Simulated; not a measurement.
# Si4Re4La2, PBE: a self-consistent calculation at fixed positions

Program: an electronic-structure code (development build), plane waves with its own PAW datasets. The cell is strained, with displaced atoms. It was generated, and needn't be a real material.

## Input

Lengths are in Å, energies in eV and positions fractional. Keys for the starting density, mixing and convergence are left out.

```yaml
crystal:
  lattice:
    - [0.014496, 4.048196, 0.000914]
    - [4.191908, 0.014813, -0.048409]
    - [2.223418, 2.029184, -10.144783]
  atoms:
    - { symbol: Si, position: [0.579567, 0.386539, 0.2906] }
    - { symbol: Si, position: [0.396794, 0.601129, 0.719496] }
    - { symbol: Re, position: [0.95926, 0.680092, 0.592145] }
    - { symbol: Re, position: [0.023396, 0.25799, 0.429294] }
    - { symbol: Re, position: [0.434777, 0.226173, 0.579467] }
    - { symbol: Re, position: [0.554487, 0.804369, 0.430076] }
    - { symbol: La, position: [0.235298, 0.885033, 0.169845] }
    - { symbol: La, position: [0.812614, 0.041355, 0.832882] }
    - { symbol: Si, position: [0.716929, 0.458144, 0.074115] }
    - { symbol: Si, position: [0.258562, 0.577162, 0.949063] }
kpoints:
  mp_grid: { grid: [5, 5, 2], shift: [0.0, 0.0, 0.5] }
magnetization:
  spin_polarized: false
scf:
  occupations: { method: cold, width: 0.2728 }
  lower_state_search: "off"
hamiltonian:
  pseudopotentials: { kind: paw }
  xc: pbe
basis:
  ecutwfc: 420
```

## Result

- Free energy: -58518.4856 eV per cell, -5851.8486 eV per atom (its zero depends on the PAW datasets)
- Energy extrapolated to zero smearing: -58518.4918 eV per cell
- Valence electrons: 98
- k-points at the start of the run: 25
- Spin: not polarised

Electrons near each atom are the smooth valence density's integral over a sphere (radii in Å: Si 1.40, Re 1.40, La 1.40). The spheres may overlap, only waves up to 11 Å⁻¹ are summed, and the values aren't ionic charges.

| Atom | Electrons |
|---|---|
| Si 1 | 4.14 |
| Si 2 | 4.15 |
| Re 3 | 14.10 |
| Re 4 | 14.07 |
| Re 5 | 14.16 |
| Re 6 | 14.05 |
| La 7 | 8.43 |
| La 8 | 8.39 |
| Si 9 | 3.77 |
| Si 10 | 3.68 |

Long-wave Fourier components of the smooth valence density, as its integral over the cell times exp(-iG·r), in electrons:

| h k l | d, Å | Re | Im |
|---|---|---|---|
| 0 0 1 | 10.119 | -35.1 | 1.90 |
| 0 0 2 | 5.059 | 17.6 | -2.66 |
| 0 1 1 | 4.123 | 3.53 | 1.78 |
| 0 1 0 | 4.085 | 3.73 | 1.35 |
| 1 0 0 | 3.970 | 0.05 | -0.26 |
| 1 0 1 | 3.969 | -3.88 | 1.87 |
| 0 1 2 | 3.598 | 1.11 | 3.41 |
| 0 1 -1 | 3.523 | 0.62 | 4.63 |
| 1 0 -1 | 3.472 | 5.28 | -2.72 |
| 1 0 2 | 3.470 | -9.06 | 0.89 |
| 0 0 3 | 3.373 | -10.4 | 0.22 |
| 0 1 3 | 2.946 | -9.16 | -3.58 |
| 1 1 1 | 2.922 | -1.04 | -0.72 |
| 1 -1 0 | 2.901 | -0.14 | 0.97 |

This state isn't known to be the ground state.
